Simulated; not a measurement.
# LuN, r2SCANh: a self-consistent calculation at fixed positions

Program: an electronic-structure code (development build), plane waves with its own PAW datasets. The cell is a known structure type with other elements put in, at an estimated volume. It was generated, and needn't be a real material.

## Input

Lengths are in Å, energies in eV and positions fractional. Keys for the starting density, mixing and convergence are left out.

```yaml
crystal:
  lattice:
    - [0.0, 2.322731, 2.322731]
    - [2.322731, 0.0, 2.322731]
    - [2.322731, 2.322731, 0.0]
  atoms:
    - { symbol: Lu, position: [0.0, 0.0, 0.0] }
    - { symbol: "N", position: [0.5, 0.5, 0.5] }
kpoints:
  mp_grid: { grid: [4, 4, 4], shift: [0, 0, 0] }
magnetization:
  spin_polarized: false
scf:
  occupations: { method: fermi_dirac, width: 0.1197 }
hamiltonian:
  pseudopotentials: { kind: paw }
  xc: r2scanh
basis:
  ecutwfc: 500
```

## Result

The hybrid ran on the mesh above. Its free energy and density were then corrected to a 7×7×7 mesh, by adding the change that an r2SCAN run showed between the two meshes.

- Free energy: -15130.5841 eV per cell, -7565.2921 eV per atom (its zero depends on the PAW datasets)
- Valence electrons: 30
- k-points at the start of the run: 8
- Spin: not polarised

Electrons near each atom are the smooth valence density's integral over a sphere (radii in Å: Lu 1.40, N 1.02). The spheres may overlap, only waves up to 11 Å⁻¹ are summed, and the values aren't ionic charges.

| Atom | Electrons |
|---|---|
| Lu 1 | 23.24 |
| N 2 | 5.03 |

Long-wave Fourier components of the smooth valence density, as its integral over the cell times exp(-iG·r), in electrons:

| h k l | d, Å | Re | Im |
|---|---|---|---|
| 0 0 1 | 2.682 | 12.9 | 0.00 |
| 0 1 0 | 2.682 | 12.9 | 0.00 |
| 1 0 0 | 2.682 | 12.9 | 0.00 |
| 1 1 1 | 2.682 | 12.9 | 0.00 |
| 0 1 1 | 2.323 | 17.2 | 0.00 |
| 1 0 1 | 2.323 | 17.2 | 0.00 |
| 1 1 0 | 2.323 | 17.2 | 0.00 |
| 1 2 1 | 1.642 | 11.2 | 0.00 |
| 2 1 1 | 1.642 | 11.2 | 0.00 |
| 0 1 -1 | 1.642 | 11.2 | 0.00 |
| 1 0 -1 | 1.642 | 11.2 | 0.00 |
| 1 1 2 | 1.642 | 11.2 | 0.00 |
| 1 -1 0 | 1.642 | 11.2 | 0.00 |
| 0 1 2 | 1.401 | 6.81 | 0.00 |

This state isn't known to be the ground state.
